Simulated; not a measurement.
# N3Nb, r2SCAN: a self-consistent calculation at fixed positions

Program: an electronic-structure code (development build), plane waves with its own PAW datasets. The cell is a known structure type with other elements put in, at an estimated volume. It was generated, and needn't be a real material.

## Input

Lengths are in Å, energies in eV and positions fractional. Keys for the starting density, mixing and convergence are left out.

```yaml
crystal:
  lattice:
    - [0.0, 3.329941, 0.0]
    - [3.329941, 0.0, 0.0]
    - [1.664971, 1.664971, -3.395787]
  atoms:
    - { symbol: "N", position: [0.75, 0.25, 0.5] }
    - { symbol: "N", position: [0.25, 0.75, 0.5] }
    - { symbol: "N", position: [0.5, 0.5, 0.0] }
    - { symbol: Nb, position: [0.0, 0.0, 0.0] }
kpoints:
  mp_grid: { grid: [6, 6, 5], shift: [0.0, 0.0, 0.5] }
magnetization:
  spin_polarized: false
scf:
  occupations: { method: gaussian, width: 0.0287 }
  lower_state_search: "off"
hamiltonian:
  pseudopotentials: { kind: paw }
  xc: r2scan
basis:
  ecutwfc: 500
```

## Result

- Free energy: -5713.0137 eV per cell, -1428.2534 eV per atom (its zero depends on the PAW datasets)
- Energy extrapolated to zero smearing: -5713.0132 eV per cell
- Valence electrons: 28
- k-points at the start of the run: 55
- Spin: not polarised

Electrons near each atom are the smooth valence density's integral over a sphere (radii in Å: N 1.02, Nb 1.40). The spheres may overlap, only waves up to 11 Å⁻¹ are summed, and the values aren't ionic charges.

| Atom | Electrons |
|---|---|
| N 1 | 4.58 |
| N 2 | 4.58 |
| N 3 | 4.61 |
| Nb 4 | 11.19 |

Long-wave Fourier components of the smooth valence density, as its integral over the cell times exp(-iG·r), in electrons:

| h k l | d, Å | Re | Im |
|---|---|---|---|
| 0 0 1 | 3.396 | 3.87 | 0.00 |
| 0 1 0 | 2.990 | 3.30 | 0.00 |
| 0 1 1 | 2.990 | 3.30 | 0.00 |
| 1 0 0 | 2.990 | 3.30 | 0.00 |
| 1 0 1 | 2.990 | 3.30 | 0.00 |
| 1 1 1 | 2.355 | 2.25 | 0.00 |
| 1 -1 0 | 2.355 | 2.23 | 0.00 |
| 1 1 0 | 1.935 | 9.09 | 0.00 |
| 1 1 2 | 1.935 | 9.09 | 0.00 |
| 1 -1 1 | 1.935 | 9.08 | 0.00 |
| 1 -1 -1 | 1.935 | 9.08 | 0.00 |
| 0 1 -1 | 1.872 | 1.33 | 0.00 |
| 1 0 -1 | 1.872 | 1.33 | 0.00 |
| 0 1 2 | 1.872 | 1.32 | 0.00 |

This state isn't known to be the ground state.
